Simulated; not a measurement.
# Cs2F6Pb2, a composed functional: a self-consistent calculation at fixed positions

Program: an electronic-structure code (development build), plane waves with its own PAW datasets. The cell is disordered. It was generated, and needn't be a real material.

## Input

Lengths are in Å, energies in eV and positions fractional. Keys for the starting density, mixing and convergence are left out.

```yaml
crystal:
  lattice:
    - [6.857357, -0.424751, 0.398969]
    - [-0.192968, 5.540435, 0.296639]
    - [0.129788, -0.870553, 6.017854]
  atoms:
    - { symbol: Cs, position: [0.90087, 0.605419, 0.548963] }
    - { symbol: Cs, position: [0.332635, 0.673229, 0.011651] }
    - { symbol: F, position: [0.507149, 0.122599, 0.786796] }
    - { symbol: F, position: [0.557954, 0.976745, 0.360097] }
    - { symbol: F, position: [0.365528, 0.895366, 0.57158] }
    - { symbol: F, position: [0.937257, 0.145076, 0.766492] }
    - { symbol: F, position: [0.129178, 0.154577, 0.978319] }
    - { symbol: F, position: [0.552204, 0.1699, 0.079045] }
    - { symbol: Pb, position: [0.825079, 0.932778, 0.084228] }
    - { symbol: Pb, position: [0.408588, 0.344512, 0.476871] }
kpoints:
  mp_grid: { grid: [3, 3, 3], shift: [0.5, 0.0, 0.0] }
magnetization:
  spin_polarized: false
scf:
  occupations: { method: fermi_dirac }
  lower_state_search: "off"
hamiltonian:
  pseudopotentials: { kind: paw }
  xc: { exchange: r2scan, correlation: pbe }
basis:
  ecutwfc: 500
```

## Result

- Free energy: -40063.2248 eV per cell, -4006.3225 eV per atom (its zero depends on the PAW datasets)
- Energy extrapolated to zero smearing: -40063.1598 eV per cell
- Valence electrons: 88
- k-points at the start of the run: 14
- Spin: not polarised

Electrons near each atom are the smooth valence density's integral over a sphere (radii in Å: Cs 1.40, F 0.96, Pb 1.40). The spheres may overlap, only waves up to 11 Å⁻¹ are summed, and the values aren't ionic charges.

| Atom | Electrons |
|---|---|
| Cs 1 | 6.69 |
| Cs 2 | 6.69 |
| F 3 | 6.66 |
| F 4 | 6.74 |
| F 5 | 6.69 |
| F 6 | 6.70 |
| F 7 | 6.68 |
| F 8 | 6.69 |
| Pb 9 | 11.78 |
| Pb 10 | 11.71 |

Long-wave Fourier components of the smooth valence density, as the integral over the cell of the density times exp(-iG·r), in electrons:

| h k l | d, Å | Re | Im |
|---|---|---|---|
| 1 0 0 | 6.830 | -15.6 | -0.47 |
| 0 0 1 | 6.037 | 3.38 | 2.92 |
| 0 1 0 | 5.508 | 24.0 | -11.6 |
| 1 0 1 | 4.714 | 16.8 | 12.5 |
| 1 -1 0 | 4.480 | -0.61 | 2.41 |
| 1 0 -1 | 4.355 | 6.33 | -0.36 |
| 0 1 -1 | 4.249 | 6.82 | -2.97 |
| 1 1 0 | 4.119 | -6.96 | 15.7 |
| 0 1 1 | 3.910 | 19.5 | -2.96 |
| 1 -1 1 | 3.824 | 9.47 | 8.54 |
| 1 1 -1 | 3.425 | -2.43 | -1.17 |
| 2 0 0 | 3.415 | 15.6 | 17.3 |
| 1 -1 -1 | 3.407 | 4.45 | 13.5 |
| 1 1 1 | 3.380 | 19.8 | 7.48 |

This state isn't known to be the ground state.
